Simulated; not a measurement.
# Cd2Ag2F8, PBE: a self-consistent calculation at fixed positions

Program: an electronic-structure code (development build), plane waves with its own PAW datasets. The cell is a known structure type with other elements put in, at an estimated volume. It was generated, and needn't be a real material.

## Input

Lengths are in Å, energies in eV and positions fractional. Keys for the starting density, mixing and convergence are left out.

```yaml
crystal:
  lattice:
    - [0.0, 5.425084, 0.0]
    - [5.425084, 0.0, 0.0]
    - [2.712542, 2.712542, -5.254023]
  atoms:
    - { symbol: Cd, position: [0.25, 0.25, 0.5] }
    - { symbol: Cd, position: [0.75, 0.75, 0.5] }
    - { symbol: Ag, position: [0.5, 0.0, 0.0] }
    - { symbol: Ag, position: [0.0, 0.5, 0.0] }
    - { symbol: F, position: [0.8101, 0.3101, 0.746] }
    - { symbol: F, position: [0.3101, 0.4439, 0.746] }
    - { symbol: F, position: [0.4439, 0.9439, 0.746] }
    - { symbol: F, position: [0.9439, 0.8101, 0.746] }
    - { symbol: F, position: [0.6899, 0.5561, 0.254] }
    - { symbol: F, position: [0.1899, 0.6899, 0.254] }
    - { symbol: F, position: [0.0561, 0.1899, 0.254] }
    - { symbol: F, position: [0.5561, 0.0561, 0.254] }
kpoints:
  mp_grid: { grid: [4, 4, 4], shift: [0.0, 0.0, 0.5] }
magnetization:
  spin_polarized: false
scf:
  occupations: { method: fermi_dirac }
  lower_state_search: "off"
hamiltonian:
  pseudopotentials: { kind: paw }
  xc: pbe
basis:
  ecutwfc: 420
```

## Result

- Free energy: -38152.5355 eV per cell, -3179.3780 eV per atom (its zero depends on the PAW datasets)
- Energy extrapolated to zero smearing: -38152.4253 eV per cell
- Valence electrons: 134
- k-points at the start of the run: 11
- Spin: not polarised

Electrons near each atom are the smooth valence density's integral over a sphere (radii in Å: Cd 1.40, Ag 1.40, F 0.96). The spheres may overlap, only waves up to 11 Å⁻¹ are summed, and the values aren't ionic charges.

| Atom | Electrons |
|---|---|
| Cd 1 | 18.47 |
| Cd 2 | 18.47 |
| Ag 3 | 18.66 |
| Ag 4 | 18.66 |
| F 5 | 6.73 |
| F 6 | 6.73 |
| F 7 | 6.73 |
| F 8 | 6.73 |
| F 9 | 6.73 |
| F 10 | 6.73 |
| F 11 | 6.73 |
| F 12 | 6.73 |

Long-wave Fourier components of the smooth valence density, as its integral over the cell times exp(-iG·r), in electrons:

| h k l | d, Å | Re | Im |
|---|---|---|---|
| 0 0 1 | 5.254 | -3.03 | 0.00 |
| 1 1 1 | 3.836 | -6.42 | 0.00 |
| 1 -1 0 | 3.836 | -6.42 | 0.00 |
| 1 1 0 | 3.098 | -52.9 | 0.00 |
| 1 1 2 | 3.098 | -52.9 | 0.00 |
| 1 -1 1 | 3.098 | -52.9 | 0.00 |
| 1 -1 -1 | 3.098 | -52.9 | 0.00 |
| 0 2 1 | 2.712 | 20.7 | 0.00 |
| 2 0 1 | 2.712 | 20.7 | 0.00 |
| 0 0 2 | 2.627 | 6.83 | 0.00 |
| 0 2 0 | 2.410 | -1.34 | 0.00 |
| 0 2 2 | 2.410 | -1.34 | 0.00 |
| 2 0 0 | 2.410 | -1.34 | 0.00 |
| 2 0 2 | 2.410 | -1.34 | 0.00 |

This state isn't known to be the ground state.
